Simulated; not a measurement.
# S6P2Rb2, a composed functional: a self-consistent calculation at fixed positions

Program: an electronic-structure code (development build), plane waves with its own PAW datasets. The cell is a known structure type with other elements put in, at an estimated volume, with no exact symmetry. It was generated, and needn't be a real material.

## Input

Lengths are in Å, energies in eV and positions fractional. Keys for the starting density, mixing and convergence are left out.

```yaml
crystal:
  lattice:
    - [-0.00594471, 7.29961726, 0.01764689]
    - [4.18843257, -3.64168248, 4.74744956]
    - [4.17029382, 3.6348411, -4.736725]
  atoms:
    - { symbol: S, position: [0.493317, 0.296814, 0.306282] }
    - { symbol: S, position: [0.489851, 0.692874, 0.695785] }
    - { symbol: P, position: [0.335309, 0.331893, 0.661161] }
    - { symbol: P, position: [0.658246, 0.657037, 0.338531] }
    - { symbol: Rb, position: [0.000672, 0.733668, 0.729027] }
    - { symbol: Rb, position: [0.008048, 0.270359, 0.262287] }
    - { symbol: S, position: [0.46412, 0.215899, 0.782516] }
    - { symbol: S, position: [0.97849, 0.221665, 0.770725] }
    - { symbol: S, position: [0.532675, 0.784383, 0.225969] }
    - { symbol: S, position: [0.006445, 0.771816, 0.235194] }
kpoints:
  mp_grid: { grid: [3, 3, 3], shift: [0.5, 0.0, 0.0] }
magnetization:
  spin_polarized: false
scf:
  occupations: { method: fermi_dirac }
  lower_state_search: "off"
hamiltonian:
  pseudopotentials: { kind: paw }
  xc: { exchange: { slater: 0.29, b88: 0.71 }, correlation: pbe }
basis:
  ecutwfc: 420
```

## Result

- Free energy: -13308.7611 eV per cell, -1330.8761 eV per atom (its zero depends on the PAW datasets)
- Energy extrapolated to zero smearing: -13308.7605 eV per cell
- Valence electrons: 64
- k-points at the start of the run: 14
- Spin: not polarised

Electrons near each atom are the smooth valence density's integral over a sphere (radii in Å: S 1.32, P 1.39, Rb 1.40). The spheres may overlap, only waves up to 11 Å⁻¹ are summed, and the values aren't ionic charges.

| Atom | Electrons |
|---|---|
| S 1 | 5.29 |
| S 2 | 5.27 |
| P 3 | 4.96 |
| P 4 | 5.03 |
| Rb 5 | 7.44 |
| Rb 6 | 7.44 |
| S 7 | 5.25 |
| S 8 | 5.29 |
| S 9 | 5.26 |
| S 10 | 5.35 |

Long-wave Fourier components of the smooth valence density, as the integral over the cell of the density times exp(-iG·r), in electrons:

| h k l | d, Å | Re | Im |
|---|---|---|---|
| 0 1 0 | 6.284 | -5.08 | -0.18 |
| 0 0 1 | 6.268 | -6.00 | -0.08 |
| 1 0 0 | 5.802 | 0.82 | -0.59 |
| 1 -1 1 | 5.775 | 0.72 | -0.13 |
| 1 -1 0 | 5.503 | 9.47 | 0.04 |
| 1 0 1 | 5.494 | 9.26 | 0.31 |
| 0 1 -1 | 4.751 | 1.77 | -0.81 |
| 0 1 1 | 4.179 | 3.88 | -0.33 |
| 2 -1 1 | 3.650 | 7.26 | -0.04 |
| 1 1 0 | 3.603 | -2.41 | 0.22 |
| 1 0 -1 | 3.599 | -1.88 | 0.13 |
| 1 -2 1 | 3.592 | -0.77 | 0.03 |
| 1 -1 2 | 3.584 | -0.31 | -0.06 |
| 1 1 1 | 3.392 | -6.44 | 0.78 |

This state isn't known to be the ground state.
